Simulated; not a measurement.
# Bi2CaC2O8, a composed functional: a self-consistent calculation at fixed positions

Program: an electronic-structure code (development build), plane waves with its own PAW datasets. The cell matches entry 9004678 of the Crystallography Open Database, at 1.029 times its volume per atom.

## Input

Lengths are in Å, energies in eV and positions fractional. Keys for the starting density, mixing and convergence are left out.

```yaml
crystal:
  lattice:
    - [0.0, 3.810735, 0.0]
    - [3.809422, 0.0, 0.0]
    - [1.904711, 1.905367, -10.968155]
  atoms:
    - { symbol: Bi, position: [0.69085, 0.69085, 0.6183] }
    - { symbol: Bi, position: [0.30915, 0.30915, 0.3817] }
    - { symbol: Ca, position: [0.5, 0.5, 0.0] }
    - { symbol: C, position: [0.9107, 0.9107, 0.1786] }
    - { symbol: C, position: [0.0893, 0.0893, 0.8214] }
    - { symbol: O, position: [0.2558, 0.7558, 0.4884] }
    - { symbol: O, position: [0.7442, 0.2442, 0.5116] }
    - { symbol: O, position: [0.6449, 0.9379, 0.1242] }
    - { symbol: O, position: [0.2309, 0.9379, 0.1242] }
    - { symbol: O, position: [0.3551, 0.0621, 0.8758] }
    - { symbol: O, position: [0.7691, 0.0621, 0.8758] }
    - { symbol: O, position: [0.8498, 0.8498, 0.3004] }
    - { symbol: O, position: [0.1502, 0.1502, 0.6996] }
kpoints:
  mp_grid: { grid: [5, 5, 2], shift: [0.5, 0.5, 0.0] }
magnetization:
  spin_polarized: false
scf:
  occupations: { method: fermi_dirac }
  lower_state_search: "off"
hamiltonian:
  pseudopotentials: { kind: paw }
  xc: { exchange: b88, correlation: pbe }
basis:
  ecutwfc: 420
```

## Result

- Free energy: -31746.2892 eV per cell, -2442.0222 eV per atom (its zero depends on the PAW datasets)
- Energy extrapolated to zero smearing: -31746.2135 eV per cell
- Valence electrons: 96
- k-points at the start of the run: 26
- Spin: not polarised

Electrons near each atom are the smooth valence density's integral over a sphere (radii in Å: Bi 1.40, Ca 1.40, C 1.06, O 0.95). The spheres may overlap, only waves up to 11 Å⁻¹ are summed, and the values aren't ionic charges.

| Atom | Electrons |
|---|---|
| Bi 1 | 12.66 |
| Bi 2 | 12.66 |
| Ca 3 | 8.47 |
| C 4 | 5.99 |
| C 5 | 5.99 |
| O 6 | 5.67 |
| O 7 | 5.67 |
| O 8 | 6.10 |
| O 9 | 6.10 |
| O 10 | 6.10 |
| O 11 | 6.10 |
| O 12 | 5.86 |
| O 13 | 5.86 |

Long-wave Fourier components of the smooth valence density, as the integral over the cell of the density times exp(-iG·r), in electrons:

| h k l | d, Å | Re | Im |
|---|---|---|---|
| 0 0 1 | 10.968 | -6.82 | 0.00 |
| 0 0 2 | 5.484 | 8.32 | 0.00 |
| 1 0 1 | 3.755 | -8.68 | 0.00 |
| 1 0 0 | 3.755 | -8.68 | 0.00 |
| 0 1 0 | 3.753 | 15.7 | 0.00 |
| 0 1 1 | 3.753 | 15.7 | 0.00 |
| 0 0 3 | 3.656 | -2.02 | 0.00 |
| 1 0 2 | 3.379 | -0.88 | 0.00 |
| 1 0 -1 | 3.379 | -0.88 | 0.00 |
| 0 1 2 | 3.378 | 6.49 | 0.00 |
| 0 1 -1 | 3.378 | 6.49 | 0.00 |
| 1 0 3 | 2.877 | -23.3 | 0.00 |
| 1 0 -2 | 2.877 | -23.3 | 0.00 |
| 0 1 3 | 2.876 | -28.1 | 0.00 |

This state isn't known to be the ground state.
